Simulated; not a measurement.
# W2Li2O8Ni, r2SCAN: a self-consistent calculation at fixed positions

Program: an electronic-structure code (development build), plane waves with its own PAW datasets. The cell matches entry 4002304 of the Crystallography Open Database, at 1.042 times its volume per atom.

## Input

Lengths are in Å, energies in eV and positions fractional. Keys for the starting density, mixing and convergence are left out.

```yaml
crystal:
  lattice:
    - [4.97411705, 0.0, 0.0]
    - [-2.44023675, 5.12757774, 0.0]
    - [0.15290316, 2.2159808, 5.48767664]
  atoms:
    - { symbol: W, position: [0.2643, 0.5337, 0.6649] }
    - { symbol: W, position: [0.7357, 0.4663, 0.3351] }
    - { symbol: Li, position: [0.027, 0.072, 0.254] }
    - { symbol: Li, position: [0.973, 0.928, 0.746] }
    - { symbol: O, position: [0.9678, 0.2421, 0.9231] }
    - { symbol: O, position: [0.0322, 0.7579, 0.0769] }
    - { symbol: O, position: [0.5136, 0.7499, 0.81] }
    - { symbol: O, position: [0.4864, 0.2501, 0.19] }
    - { symbol: O, position: [0.5482, 0.7218, 0.3299] }
    - { symbol: O, position: [0.4518, 0.2782, 0.6701] }
    - { symbol: O, position: [0.0437, 0.7276, 0.543] }
    - { symbol: O, position: [0.9563, 0.2724, 0.457] }
    - { symbol: Ni, position: [0.5, 0.0, 0.0] }
kpoints:
  mp_grid: { grid: [4, 4, 4], shift: [0.5, 0.5, 0.5] }
magnetization:
  spin_polarized: false
scf:
  occupations: { method: methfessel_paxton, width: 0.0299 }
  lower_state_search: "off"
hamiltonian:
  pseudopotentials: { kind: paw }
  xc: r2scan
basis:
  ecutwfc: 500
```

## Result

- Free energy: -31605.0652 eV per cell, -2431.1589 eV per atom (its zero depends on the PAW datasets)
- Energy extrapolated to zero smearing: -31605.0653 eV per cell
- Valence electrons: 100
- k-points at the start of the run: 32
- Spin: not polarised

Electrons near each atom are the smooth valence density's integral over a sphere (radii in Å: W 1.40, Li 1.40, O 0.95, Ni 1.38). The spheres may overlap, only waves up to 11 Å⁻¹ are summed, and the values aren't ionic charges.

| Atom | Electrons |
|---|---|
| W 1 | 13.37 |
| W 2 | 13.37 |
| Li 3 | 3.33 |
| Li 4 | 3.33 |
| O 5 | 5.77 |
| O 6 | 5.77 |
| O 7 | 5.77 |
| O 8 | 5.77 |
| O 9 | 5.76 |
| O 10 | 5.76 |
| O 11 | 5.78 |
| O 12 | 5.78 |
| Ni 13 | 17.36 |

Long-wave Fourier components of the smooth valence density, as the integral over the cell of the density times exp(-iG·r), in electrons:

| h k l | d, Å | Re | Im |
|---|---|---|---|
| 0 0 1 | 5.488 | 2.80 | 0.00 |
| 0 1 0 | 4.755 | -2.97 | 0.00 |
| 0 1 1 | 4.529 | 23.9 | 0.00 |
| 1 -1 0 | 4.407 | -13.6 | 0.00 |
| 1 0 0 | 4.405 | -12.7 | 0.00 |
| 1 0 1 | 3.818 | 2.30 | 0.00 |
| 1 -1 -1 | 3.724 | 4.24 | 0.00 |
| 1 -1 1 | 3.206 | -27.6 | 0.00 |
| 1 0 -1 | 3.149 | -26.4 | 0.00 |
| 0 1 -1 | 3.069 | 26.1 | 0.00 |
| 0 1 2 | 2.891 | 17.5 | 0.00 |
| 1 1 1 | 2.790 | -24.8 | 0.00 |
| 1 -2 -1 | 2.754 | -24.0 | 0.00 |
| 0 0 2 | 2.744 | 4.48 | 0.00 |

This state isn't known to be the ground state. Spin polarisation was switched off, and a magnetic state may lie much lower.
